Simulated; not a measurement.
# Zr4Tl2Se2, Hartree-Fock: a self-consistent calculation at fixed positions

Program: an electronic-structure code (development build), plane waves with its own PAW datasets. The cell is a known structure type with other elements put in, at an estimated volume. It was generated, and needn't be a real material.

## Input

Lengths are in Å, energies in eV and positions fractional. Keys for the starting density, mixing and convergence are left out.

```yaml
crystal:
  lattice:
    - [1.904858, 3.299308, 0.0]
    - [-1.904858, 3.299308, 0.0]
    - [0.0, 0.0, 13.585295]
  atoms:
    - { symbol: Zr, position: [0.33333, 0.33334, 0.099] }
    - { symbol: Zr, position: [0.66666, 0.66667, 0.599] }
    - { symbol: Zr, position: [0.33333, 0.33334, 0.401] }
    - { symbol: Zr, position: [0.66667, 0.66667, 0.901] }
    - { symbol: Tl, position: [0.0, 0.0, 0.0] }
    - { symbol: Tl, position: [0.0, 0.0, 0.5] }
    - { symbol: Se, position: [0.66667, 0.66666, 0.25] }
    - { symbol: Se, position: [0.33334, 0.33333, 0.75] }
kpoints:
  mp_grid: { grid: [3, 3, 1], shift: [0, 0, 0] }
magnetization:
  spin_polarized: false
scf:
  occupations: { method: fermi_dirac, width: 0.0687 }
hamiltonian:
  pseudopotentials: { kind: paw }
  xc: hf
basis:
  ecutwfc: 420
```

## Result

The hybrid ran on the mesh above. Its free energy and density were then corrected to a 6×6×2 mesh, by adding the change that a PBE run showed between the two meshes.

- Free energy: -50025.0537 eV per cell, -6253.1317 eV per atom (its zero depends on the PAW datasets)
- Valence electrons: 106
- k-points at the start of the run: 3
- Spin: not polarised

Electrons near each atom are the smooth valence density's integral over a sphere (radii in Å: Zr 1.40, Tl 1.40, Se 1.40). The spheres may overlap, only waves up to 11 Å⁻¹ are summed, and the values aren't ionic charges.

| Atom | Electrons |
|---|---|
| Zr 1 | 9.96 |
| Zr 2 | 9.96 |
| Zr 3 | 9.96 |
| Zr 4 | 9.96 |
| Tl 5 | 12.41 |
| Tl 6 | 12.41 |
| Se 7 | 15.17 |
| Se 8 | 15.17 |

Long-wave Fourier components of the smooth valence density, as its integral over the cell times exp(-iG·r), in electrons:

| h k l | d, Å | Re | Im |
|---|---|---|---|
| 0 0 2 | 6.793 | 6.50 | 0.00 |
| 0 0 4 | 3.396 | 18.9 | 0.00 |
| 1 1 0 | 3.299 | -8.91 | 0.00 |
| 0 1 0 | 3.299 | -8.91 | 0.00 |
| 1 0 0 | 3.299 | -8.91 | 0.00 |
| 1 1 1 | 3.206 | -7.32 | 0.00 |
| 1 1 -1 | 3.206 | 7.32 | 0.00 |
| 0 1 1 | 3.206 | 7.32 | 0.00 |
| 0 1 -1 | 3.206 | -7.32 | 0.00 |
| 1 0 1 | 3.206 | 7.32 | 0.00 |
| 1 0 -1 | 3.206 | -7.32 | 0.00 |
| 0 1 2 | 2.968 | 20.8 | 0.00 |
| 0 1 -2 | 2.968 | 20.8 | 0.00 |
| 1 0 2 | 2.968 | 20.8 | 0.00 |

This state isn't known to be the ground state.
